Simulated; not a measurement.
# O6V4, a composed functional: a self-consistent calculation at fixed positions

Program: an electronic-structure code (development build), plane waves with its own PAW datasets. The cell is strained, with displaced atoms. It was generated, and needn't be a real material.

## Input

Lengths are in Å, energies in eV and positions fractional. Keys for the starting density, mixing and convergence are left out.

```yaml
crystal:
  lattice:
    - [4.3972387, 2.50818072, -0.022191]
    - [4.37445259, -2.46900428, -0.01164713]
    - [5.70097325, 0.03517559, -4.78982849]
  atoms:
    - { symbol: O, position: [0.19335007, 0.50682367, 0.24305523] }
    - { symbol: O, position: [0.49511576, 0.80471877, 0.2594298] }
    - { symbol: O, position: [0.80605552, 0.49704967, 0.75465579] }
    - { symbol: O, position: [0.51157039, 0.18980138, 0.74132636] }
    - { symbol: O, position: [0.19238956, 0.80926372, 0.7477455] }
    - { symbol: O, position: [0.80642369, 0.18726467, 0.25211375] }
    - { symbol: V, position: [0.77430726, 0.77103907, 0.95313876] }
    - { symbol: V, position: [0.22848795, 0.22824947, 0.54503079] }
    - { symbol: V, position: [0.22911907, 0.23383466, 0.04195281] }
    - { symbol: V, position: [0.77371025, 0.76813269, 0.45386456] }
kpoints:
  mp_grid: { grid: [3, 3, 2], shift: [0, 0, 0] }
magnetization:
  spin_polarized: false
scf:
  occupations: { method: gaussian, width: 0.0379 }
hamiltonian:
  pseudopotentials: { kind: paw }
  xc: { exchange: pbe, correlation: pbe, exx: { coeff: 0.232 } }
basis:
  ecutwfc: 420
```

## Result

The hybrid ran on the mesh above. Its free energy and density were then corrected to a 5×5×4 mesh, by adding the change that a PBE run showed between the two meshes.

- Free energy: -15047.0020 eV per cell, -1504.7002 eV per atom (its zero depends on the PAW datasets)
- Valence electrons: 88
- k-points at the start of the run: 10
- Spin: not polarised

Electrons near each atom are the smooth valence density's integral over a sphere (radii in Å: O 0.95, V 1.40). The spheres may overlap, only waves up to 11 Å⁻¹ are summed, and the values aren't ionic charges.

| Atom | Electrons |
|---|---|
| O 1 | 5.74 |
| O 2 | 5.72 |
| O 3 | 5.74 |
| O 4 | 5.73 |
| O 5 | 6.21 |
| O 6 | 6.18 |
| V 7 | 13.98 |
| V 8 | 14.04 |
| V 9 | 13.87 |
| V 10 | 14.08 |

Long-wave Fourier components of the smooth valence density, as its integral over the cell times exp(-iG·r), in electrons:

| h k l | d, Å | Re | Im |
|---|---|---|---|
| 0 0 1 | 4.768 | -0.32 | 0.24 |
| 1 1 1 | 4.224 | 0.13 | 0.41 |
| 1 0 1 | 4.147 | -0.03 | -0.06 |
| 0 1 1 | 4.109 | 0.03 | 0.08 |
| 1 0 0 | 3.730 | 2.39 | 0.18 |
| 0 1 0 | 3.720 | 1.88 | 0.20 |
| 1 1 2 | 3.694 | -37.8 | -0.47 |
| 1 1 0 | 2.808 | -27.2 | 0.49 |
| 1 0 2 | 2.748 | -11.0 | -0.41 |
| 0 1 2 | 2.730 | -11.7 | -0.28 |
| 2 1 2 | 2.530 | -7.10 | 0.01 |
| 1 2 2 | 2.510 | -6.35 | -0.05 |
| 1 -1 0 | 2.489 | 16.5 | -0.07 |
| 0 1 -1 | 2.402 | -0.91 | -0.26 |

This state isn't known to be the ground state.
